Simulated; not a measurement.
# Bi2O4ISm, PBE: a self-consistent calculation at fixed positions

Program: an electronic-structure code (development build), plane waves with its own PAW datasets. The cell is disordered. It was generated, and needn't be a real material.

## Input

Lengths are in Å, energies in eV and positions fractional. Keys for the starting density, mixing and convergence are left out.

```yaml
crystal:
  lattice:
    - [5.853676, 0.17492, -0.964026]
    - [-0.375812, 5.623969, 0.244751]
    - [0.688612, -0.824977, 4.844453]
  atoms:
    - { symbol: Bi, position: [0.76017, 0.710214, 0.76385] }
    - { symbol: Bi, position: [0.434382, 0.89485, 0.371431] }
    - { symbol: O, position: [0.642228, 0.429768, 0.283311] }
    - { symbol: O, position: [0.910404, 0.620122, 0.204949] }
    - { symbol: O, position: [0.43201, 0.425707, 0.608603] }
    - { symbol: O, position: [0.729448, 0.1184, 0.02736] }
    - { symbol: I, position: [0.277725, 0.422344, 0.068429] }
    - { symbol: Sm, position: [0.974999, 0.191058, 0.532203] }
kpoints:
  mp_grid: { grid: [3, 3, 4], shift: [0.0, 0.5, 0.0] }
magnetization:
  spin_polarized: false
scf:
  occupations: { method: fermi_dirac }
  lower_state_search: "off"
hamiltonian:
  pseudopotentials: { kind: paw }
  xc: pbe
basis:
  ecutwfc: 420
```

## Result

- Free energy: -42806.2120 eV per cell, -5350.7765 eV per atom (its zero depends on the PAW datasets)
- Energy extrapolated to zero smearing: -42805.7512 eV per cell
- Valence electrons: 87
- k-points at the start of the run: 19
- Spin: not polarised

Electrons near each atom are the smooth valence density's integral over a sphere (radii in Å: Bi 1.40, O 0.95, I 1.40, Sm 1.40). The spheres may overlap, only waves up to 11 Å⁻¹ are summed, and the values aren't ionic charges.

| Atom | Electrons |
|---|---|
| Bi 1 | 12.66 |
| Bi 2 | 12.70 |
| O 3 | 5.35 |
| O 4 | 5.38 |
| O 5 | 5.39 |
| O 6 | 5.38 |
| I 7 | 14.98 |
| Sm 8 | 13.58 |

Long-wave Fourier components of the smooth valence density, as its integral over the cell times exp(-iG·r), in electrons:

| h k l | d, Å | Re | Im |
|---|---|---|---|
| 1 0 0 | 5.926 | -4.62 | 5.73 |
| 0 1 0 | 5.586 | -11.2 | -4.43 |
| 0 0 1 | 4.916 | -4.86 | -8.09 |
| 1 -1 0 | 4.164 | 10.9 | 13.3 |
| 1 1 0 | 3.972 | -7.36 | -1.35 |
| 0 1 -1 | 3.963 | -8.72 | -0.63 |
| 1 0 -1 | 3.846 | 8.23 | -8.47 |
| 1 0 1 | 3.724 | -10.1 | 3.76 |
| 0 1 1 | 3.467 | -13.8 | 2.43 |
| 1 -1 1 | 3.305 | 0.53 | 15.3 |
| 1 1 -1 | 3.283 | -6.47 | 25.4 |
| 1 -1 -1 | 3.063 | 4.63 | -14.3 |
| 2 0 0 | 2.963 | -4.17 | 14.6 |
| 1 1 1 | 2.926 | -7.32 | 20.6 |

This state isn't known to be the ground state.
